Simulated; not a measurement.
# Ce3Ag, HSE06: a self-consistent calculation at fixed positions

Program: an electronic-structure code (development build), plane waves with its own PAW datasets. The cell is a known structure type with other elements put in, then strained and with its atoms displaced. It was generated, and needn't be a real material.

## Input

Lengths are in Å, energies in eV and positions fractional. Keys for the starting density, mixing and convergence are left out.

```yaml
crystal:
  lattice:
    - [4.995742, -0.012546, -0.019123]
    - [-0.012546, 4.958842, -0.001732]
    - [-0.019123, -0.001732, 4.983669]
  atoms:
    - { symbol: Ce, position: [0.983554, 0.523855, 0.482585] }
    - { symbol: Ce, position: [0.488904, 0.991819, 0.510425] }
    - { symbol: Ce, position: [0.502056, 0.494572, 0.006065] }
    - { symbol: Ag, position: [0.010127, 0.016858, 0.996476] }
kpoints:
  mp_grid: { grid: [2, 2, 2], shift: [0, 0, 0] }
magnetization:
  spin_polarized: false
scf:
  occupations: { method: fermi_dirac, width: 0.1152 }
hamiltonian:
  pseudopotentials: { kind: paw }
  xc: hse06
basis:
  ecutwfc: 420
```

## Result

The hybrid ran on the mesh above. Its free energy and density were then corrected to a 4×4×4 mesh, by adding the change that a PBE run showed between the two meshes.

- Free energy: -27327.7347 eV per cell, -6831.9337 eV per atom (its zero depends on the PAW datasets)
- Valence electrons: 55
- k-points at the start of the run: 8
- Spin: not polarised

Electrons near each atom are the smooth valence density's integral over a sphere (radii in Å: Ce 1.40, Ag 1.40). The spheres may overlap, only waves up to 11 Å⁻¹ are summed, and the values aren't ionic charges.

| Atom | Electrons |
|---|---|
| Ce 1 | 9.30 |
| Ce 2 | 9.29 |
| Ce 3 | 9.29 |
| Ag 4 | 18.02 |

Long-wave Fourier components of the smooth valence density, as its integral over the cell times exp(-iG·r), in electrons:

| h k l | d, Å | Re | Im |
|---|---|---|---|
| 1 0 0 | 4.996 | 8.07 | -0.64 |
| 0 0 1 | 4.984 | 8.18 | -0.32 |
| 0 1 0 | 4.959 | 8.13 | -0.34 |
| 1 0 -1 | 3.542 | 8.34 | -0.56 |
| 1 -1 0 | 3.528 | 8.59 | -1.20 |
| 0 1 -1 | 3.516 | 8.19 | -4.33 |
| 1 0 1 | 3.515 | 8.57 | -1.46 |
| 0 1 1 | 3.514 | 8.40 | -1.31 |
| 1 1 0 | 3.510 | 8.30 | -2.70 |
| 1 -1 -1 | 2.886 | 24.6 | 1.15 |
| 1 1 -1 | 2.878 | 24.2 | -1.96 |
| 1 -1 1 | 2.873 | 24.2 | 1.70 |
| 1 1 1 | 2.862 | 24.2 | -1.36 |
| 2 0 0 | 2.498 | 19.7 | -0.42 |

A later search on this cell and these settings reached a lower state, so the state above isn't the ground state.
